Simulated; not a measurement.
# Se4Nb2Pt2, PBE with spin-orbit coupling: a self-consistent calculation at fixed positions

Program: an electronic-structure code (development build), plane waves with its own PAW datasets. The cell is a known structure type with other elements put in, at an estimated volume. It was generated, and needn't be a real material.

## Input

Lengths are in Å, energies in eV and positions fractional. Keys for the starting density, mixing and convergence are left out.

```yaml
crystal:
  lattice:
    - [3.825163, 0.0, 0.0]
    - [-3.825164, 2.20846, 13.437334]
    - [1.912582, -3.312689, 0.0]
  atoms:
    - { symbol: Se, position: [0.261, 0.3915, 0.261] }
    - { symbol: Se, position: [0.261, 0.8915, 0.261] }
    - { symbol: Nb, position: [0.0, 0.0, 0.0], spin: 1, spin_axis: [0.5, -0.86603, 0.0] }
    - { symbol: Nb, position: [0.0, 0.5, 0.0], spin: 1, spin_axis: [0.5, -0.86603, 0.0] }
    - { symbol: Pt, position: [0.144, 0.216, 0.144] }
    - { symbol: Pt, position: [0.144, 0.716, 0.144] }
    - { symbol: Se, position: [0.739, 0.1085, 0.739] }
    - { symbol: Se, position: [0.739, 0.6085, 0.739] }
kpoints:
  mp_grid: { grid: [6, 2, 6], shift: [0.0, 0.0, 0.0] }
magnetization:
  noncollinear: true
  spin_orbit: true
scf:
  occupations: { method: gaussian, width: 0.1777 }
hamiltonian:
  pseudopotentials: { kind: paw_fr }
  xc: pbe
basis:
  ecutwfc: 420
```

## Result

- Free energy: -56100.8136 eV per cell, -7012.6017 eV per atom (its zero depends on the PAW datasets)
- Energy extrapolated to zero smearing: -56100.7594 eV per cell
- Valence electrons: 126
- k-points at the start of the run: 72
- Spin: spinor wavefunctions, with every site's spin moment under 0.01 μB

Electrons near each atom are the smooth valence density's integral over a sphere (radii in Å: Se 1.40, Nb 1.40, Pt 1.40). The spheres may overlap, only waves up to 11 Å⁻¹ are summed, and the values aren't ionic charges.

| Atom | Electrons |
|---|---|
| Se 1 | 15.33 |
| Se 2 | 15.33 |
| Nb 3 | 11.33 |
| Nb 4 | 11.33 |
| Pt 5 | 16.95 |
| Pt 6 | 16.95 |
| Se 7 | 15.28 |
| Se 8 | 15.28 |

Long-wave Fourier components of the smooth valence density, as its integral over the cell times exp(-iG·r), in electrons:

| h k l | d, Å | Re | Im |
|---|---|---|---|
| 0 2 0 | 6.719 | 4.87 | -13.3 |
| 0 4 0 | 3.359 | -11.6 | 18.0 |
| 0 0 1 | 3.269 | 26.0 | -18.4 |
| 1 -2 1 | 3.269 | 26.0 | 18.4 |
| 1 0 0 | 3.269 | 26.0 | -18.4 |
| 0 2 -1 | 3.147 | -35.4 | -22.0 |
| 1 0 1 | 3.147 | -35.4 | -22.0 |
| 1 -2 0 | 3.147 | -35.4 | 22.0 |
| 0 2 1 | 2.768 | 33.9 | 9.15 |
| 1 -4 1 | 2.768 | 33.9 | -9.15 |
| 1 2 0 | 2.768 | 33.9 | 9.15 |
| 0 4 -1 | 2.559 | -5.67 | 17.9 |
| 1 2 1 | 2.559 | -5.67 | 17.9 |
| 1 -4 0 | 2.559 | -5.67 | -17.9 |

This state isn't known to be the ground state.
